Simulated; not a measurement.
# Pd2Li4O4Rh, r2SCAN: a self-consistent calculation at fixed positions

Program: an electronic-structure code (development build), plane waves with its own PAW datasets. The cell is a crystal's, with a point defect. It was generated, and needn't be a real material.

## Input

Lengths are in Å, energies in eV and positions fractional. Keys for the starting density, mixing and convergence are left out.

```yaml
crystal:
  lattice:
    - [-1.942153, 1.549025, 4.857859]
    - [3.887965, 0.000111, 0.001428]
    - [0.000176, 6.190561, 0.001832]
  atoms:
    - { symbol: Pd, position: [0.973935, 0.952239, 3.8e-05] }
    - { symbol: Pd, position: [0.010978, 0.02691, 0.502893] }
    - { symbol: Li, position: [0.545526, 0.299681, 0.853854] }
    - { symbol: Li, position: [0.521479, 0.214393, 0.396057] }
    - { symbol: Li, position: [0.441288, 0.70972, 0.645054] }
    - { symbol: Li, position: [0.476037, 0.746467, 0.123779] }
    - { symbol: O, position: [0.288024, 0.149669, 0.183562] }
    - { symbol: O, position: [0.28658, 0.196892, 0.670113] }
    - { symbol: O, position: [0.76658, 0.916071, 0.299827] }
    - { symbol: O, position: [0.679595, 0.861305, 0.811597] }
    - { symbol: Rh, position: [0.957518, 0.363109, 0.788326] }
kpoints:
  mp_grid: { grid: [4, 5, 3], shift: [0.0, 0.5, 0.0] }
magnetization:
  spin_polarized: false
scf:
  occupations: { method: methfessel_paxton, width: 0.0636 }
  lower_state_search: "off"
hamiltonian:
  pseudopotentials: { kind: paw }
  xc: r2scan
basis:
  ecutwfc: 500
```

## Result

- Free energy: -23476.2049 eV per cell, -2134.2004 eV per atom (its zero depends on the PAW datasets)
- Energy extrapolated to zero smearing: -23476.2053 eV per cell
- Valence electrons: 89
- k-points at the start of the run: 31
- Spin: not polarised

Electrons near each atom are the smooth valence density's integral over a sphere (radii in Å: Pd 1.40, Li 1.40, O 0.95, Rh 1.40). The spheres may overlap, only waves up to 11 Å⁻¹ are summed, and the values aren't ionic charges.

| Atom | Electrons |
|---|---|
| Pd 1 | 18.06 |
| Pd 2 | 17.88 |
| Li 3 | 3.99 |
| Li 4 | 3.68 |
| Li 5 | 3.92 |
| Li 6 | 3.44 |
| O 7 | 5.64 |
| O 8 | 5.80 |
| O 9 | 5.75 |
| O 10 | 5.78 |
| Rh 11 | 17.26 |

Long-wave Fourier components of the smooth valence density, as its integral over the cell times exp(-iG·r), in electrons:

| h k l | d, Å | Re | Im |
|---|---|---|---|
| 0 0 1 | 5.897 | 3.38 | 15.1 |
| 1 0 0 | 4.858 | 29.9 | 4.63 |
| 1 0 1 | 4.477 | -0.90 | 15.3 |
| 0 1 0 | 3.611 | 28.5 | -10.0 |
| 1 -1 0 | 3.609 | 26.9 | 8.47 |
| 1 0 -1 | 3.291 | 4.33 | -3.83 |
| 0 1 1 | 3.247 | 5.63 | -4.98 |
| 1 -1 1 | 3.246 | -9.98 | -9.41 |
| 1 0 2 | 2.950 | 1.13 | 2.47 |
| 0 0 2 | 2.949 | 1.03 | 3.11 |
| 0 1 -1 | 2.935 | -9.48 | 14.8 |
| 1 -1 -1 | 2.934 | 4.44 | 7.31 |
| 2 0 1 | 2.534 | 0.95 | 12.9 |
| 1 1 1 | 2.513 | 7.49 | -1.49 |

This state isn't known to be the ground state.
